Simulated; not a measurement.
# Se4Tl2Ga2, HSE06: a self-consistent calculation at fixed positions

Program: an electronic-structure code (development build), plane waves with its own PAW datasets. The cell is a crystal's, with a point defect. It was generated, and needn't be a real material. It carries a charge of +2 e.

## Input

Lengths are in Å, energies in eV and positions fractional. Keys for the starting density, mixing and convergence are left out.

```yaml
crystal:
  lattice:
    - [-0.00211, -0.002563, 6.533503]
    - [4.096476, -4.099814, 3.267036]
    - [4.095131, 4.096359, -3.269684]
  atoms:
    - { symbol: Se, position: [0.253377, 0.994552, 0.007554] }
    - { symbol: Tl, position: [0.756184, 0.996906, 0.002107] }
    - { symbol: Ga, position: [0.735047, 0.502904, 0.492176] }
    - { symbol: Ga, position: [0.244219, 0.494808, 0.510421] }
    - { symbol: Se, position: [0.658076, 0.504156, 0.817927] }
    - { symbol: Se, position: [0.152716, 0.203787, 0.5109] }
    - { symbol: Se, position: [0.338452, 0.50035, 0.191391] }
    - { symbol: Tl, position: [0.848219, 0.8183, 0.503588] }
kpoints:
  mp_grid: { grid: [2, 2, 2], shift: [0, 0, 0] }
magnetization:
  spin_polarized: false
scf:
  occupations: { method: fermi_dirac }
hamiltonian:
  pseudopotentials: { kind: paw }
  xc: hse06
total_charge: 2
basis:
  ecutwfc: 420
```

## Result

The hybrid ran on the mesh above. Its free energy and density were then corrected to a 4×3×3 mesh, by adding the change that a PBE run showed between the two meshes.

- Free energy: -52357.3423 eV per cell, -6544.6678 eV per atom (its zero depends on the PAW datasets)
- Valence electrons: 114
- k-points at the start of the run: 8
- Spin: not polarised

Electrons near each atom are the smooth valence density's integral over a sphere (radii in Å: Se 1.40, Tl 1.40, Ga 1.40). The spheres may overlap, only waves up to 11 Å⁻¹ are summed, and the values aren't ionic charges.

| Atom | Electrons |
|---|---|
| Se 1 | 14.41 |
| Tl 2 | 11.04 |
| Ga 3 | 12.06 |
| Ga 4 | 12.15 |
| Se 5 | 14.79 |
| Se 6 | 14.88 |
| Se 7 | 14.81 |
| Tl 8 | 11.22 |

Long-wave Fourier components of the smooth valence density, as the integral over the cell of the density times exp(-iG·r), in electrons:

| h k l | d, Å | Re | Im |
|---|---|---|---|
| 0 1 0 | 5.795 | -18.1 | -3.10 |
| 0 0 1 | 5.791 | -11.7 | 0.26 |
| 1 1 -1 | 5.110 | -0.90 | -1.12 |
| 1 0 -1 | 5.109 | 1.41 | -0.62 |
| 1 0 0 | 5.106 | -1.63 | -7.04 |
| 1 1 0 | 5.106 | 1.41 | -5.89 |
| 0 1 -1 | 4.097 | 24.8 | 5.27 |
| 0 1 1 | 4.096 | 25.6 | 4.71 |
| 2 1 -1 | 3.267 | 4.42 | -2.41 |
| 1 2 -1 | 3.197 | 30.8 | -6.41 |
| 1 -1 -1 | 3.197 | -29.9 | -7.64 |
| 1 1 -2 | 3.196 | -32.5 | -8.62 |
| 1 -1 0 | 3.196 | 31.0 | -1.29 |
| 1 2 0 | 3.196 | -28.5 | -0.13 |

This state isn't known to be the ground state.
